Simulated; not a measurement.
# Cu2Si2Sr, r2SCAN0: a self-consistent calculation at fixed positions

Program: an electronic-structure code (development build), plane waves with its own PAW datasets. The cell is strained, with displaced atoms. It was generated, and needn't be a real material.

## Input

Lengths are in Å, energies in eV and positions fractional. Keys for the starting density, mixing and convergence are left out.

```yaml
crystal:
  lattice:
    - [0.022796, 4.220124, 0.00951]
    - [4.224749, 0.022796, 0.021133]
    - [2.098614, 2.110139, -5.021467]
  atoms:
    - { symbol: Cu, position: [0.765662, 0.249659, 0.488658], spin: 1.0 }
    - { symbol: Cu, position: [0.232477, 0.745263, 0.533425], spin: 1.0 }
    - { symbol: Si, position: [0.40739, 0.39276, 0.235749] }
    - { symbol: Si, position: [0.651341, 0.611824, 0.748858] }
    - { symbol: Sr, position: [0.977325, 0.970346, 0.006692] }
kpoints:
  mp_grid: { grid: [3, 3, 2], shift: [0, 0, 0] }
magnetization:
  spin_polarized: true
scf:
  occupations: { method: cold, width: 0.022 }
hamiltonian:
  pseudopotentials: { kind: paw }
  xc: r2scan0
basis:
  ecutwfc: 500
```

## Result

The hybrid ran on the mesh above. Its free energy and density were then corrected to a 5×5×4 mesh, by adding the change that an r2SCAN run showed between the two meshes.

- Free energy: -18092.1670 eV per cell, -3618.4334 eV per atom (its zero depends on the PAW datasets)
- Valence electrons: 56
- k-points at the start of the run: 10
- Spin: collinear
- Total spin moment of the cell: about 0.0 μB

Electrons near each atom are the smooth valence density's integral over a sphere (radii in Å: Cu 1.40, Si 1.40, Sr 1.40). The spheres may overlap, only waves up to 11 Å⁻¹ are summed, and the values aren't ionic charges. The spin moments are the program's own, from other spheres that don't overlap.

| Atom | Electrons | Spin moment, μB |
|---|---|---|
| Cu 1 | 18.69 | 0.01 |
| Cu 2 | 18.71 | 0.01 |
| Si 3 | 3.39 | 0.01 |
| Si 4 | 3.48 | 0.01 |
| Sr 5 | 8.10 | 0.01 |

Long-wave Fourier components of the smooth valence density, as the integral over the cell of the density times exp(-iG·r), in electrons:

| h k l | d, Å | Re | Im |
|---|---|---|---|
| 0 0 1 | 5.037 | -26.4 | 2.07 |
| 0 1 0 | 3.910 | 2.54 | 1.17 |
| 1 0 0 | 3.898 | 6.66 | 1.40 |
| 1 0 1 | 3.886 | 4.44 | 0.91 |
| 0 1 1 | 3.882 | -0.67 | 1.01 |
| 1 1 1 | 3.002 | -22.7 | 2.34 |
| 1 -1 0 | 2.970 | -22.5 | -0.28 |
| 0 1 -1 | 2.641 | 8.81 | 1.19 |
| 1 0 -1 | 2.633 | -2.02 | 0.00 |
| 1 0 2 | 2.622 | -0.13 | 0.77 |
| 0 1 2 | 2.616 | 11.9 | -0.44 |
| 1 1 0 | 2.590 | 30.7 | 1.77 |
| 1 1 2 | 2.567 | 30.1 | -2.20 |
| 1 -1 1 | 2.562 | 30.7 | -2.46 |

This state isn't known to be the ground state. The atoms' spin moments are those before the correction to the finer mesh.
